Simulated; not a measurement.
# HgAs2O6LaBr2Au2, PBE: a self-consistent calculation at fixed positions

Program: an electronic-structure code (development build), plane waves with its own PAW datasets. The cell is a stack of two films. It was generated, and needn't be a real material.

## Input

Lengths are in Å, energies in eV and positions fractional. Keys for the starting density, mixing and convergence are left out.

```yaml
crystal:
  lattice:
    - [4.943622, 0.052533, -0.052481]
    - [-0.051805, -4.845437, -0.028859]
    - [-0.110688, 0.061722, 10.440945]
  atoms:
    - { symbol: Hg, position: [0.902051, 0.634257, 0.211886] }
    - { symbol: As, position: [0.409977, 0.131443, 0.353489] }
    - { symbol: As, position: [0.384403, 0.11681, 0.082246] }
    - { symbol: O, position: [0.187009, 0.452493, 0.362807] }
    - { symbol: O, position: [0.204447, 0.005619, 0.206253] }
    - { symbol: O, position: [0.197328, 0.444821, 0.053931] }
    - { symbol: O, position: [0.584093, 0.246674, 0.21507] }
    - { symbol: O, position: [0.608756, 0.813073, 0.04747] }
    - { symbol: O, position: [0.604826, 0.828592, 0.369618] }
    - { symbol: La, position: [0.396976, 0.871776, 0.770186] }
    - { symbol: Br, position: [0.909623, 0.383275, 0.890692] }
    - { symbol: Br, position: [0.895249, 0.376012, 0.661054] }
    - { symbol: Au, position: [0.424169, 0.386816, 0.504856] }
    - { symbol: Au, position: [0.901988, 0.877955, 0.518747] }
kpoints:
  mp_grid: { grid: [4, 4, 2], shift: [0.0, 0.0, 0.5] }
magnetization:
  spin_polarized: false
scf:
  occupations: { method: fermi_dirac, width: 0.0539 }
  lower_state_search: "off"
hamiltonian:
  pseudopotentials: { kind: paw }
  xc: pbe
basis:
  ecutwfc: 420
```

## Result

- Free energy: -65030.5965 eV per cell, -4645.0426 eV per atom (its zero depends on the PAW datasets)
- Energy extrapolated to zero smearing: -65030.5710 eV per cell
- Valence electrons: 149
- k-points at the start of the run: 16
- Spin: not polarised

Electrons near each atom are the smooth valence density's integral over a sphere (radii in Å: Hg 1.40, As 1.40, O 0.95, La 1.40, Br 1.40, Au 1.40). The spheres may overlap, only waves up to 11 Å⁻¹ are summed, and the values aren't ionic charges.

| Atom | Electrons |
|---|---|
| Hg 1 | 18.42 |
| As 2 | 16.22 |
| As 3 | 15.67 |
| O 4 | 5.70 |
| O 5 | 5.87 |
| O 6 | 5.55 |
| O 7 | 5.84 |
| O 8 | 5.53 |
| O 9 | 5.68 |
| La 10 | 8.03 |
| Br 11 | 6.09 |
| Br 12 | 6.13 |
| Au 13 | 18.46 |
| Au 14 | 17.77 |

Long-wave Fourier components of the smooth valence density, as its integral over the cell times exp(-iG·r), in electrons:

| h k l | d, Å | Re | Im |
|---|---|---|---|
| 0 0 1 | 10.439 | -18.8 | -38.9 |
| 0 0 2 | 5.219 | 9.49 | -9.86 |
| 1 0 0 | 4.942 | -12.8 | -7.93 |
| 0 1 0 | 4.844 | 3.79 | -5.40 |
| 1 0 -1 | 4.504 | 6.83 | -10.6 |
| 1 0 1 | 4.430 | -3.88 | 2.62 |
| 0 1 -1 | 4.415 | 3.43 | 2.48 |
| 0 1 1 | 4.374 | -1.76 | -2.12 |
| 1 0 -2 | 3.627 | -13.8 | 5.13 |
| 0 1 -2 | 3.572 | -2.27 | -6.80 |
| 1 0 2 | 3.551 | -5.00 | -13.8 |
| 0 1 2 | 3.529 | 5.27 | -6.27 |
| 1 -1 0 | 3.497 | 10.1 | -27.9 |
| 0 0 3 | 3.479 | -17.2 | -5.68 |

This state isn't known to be the ground state.
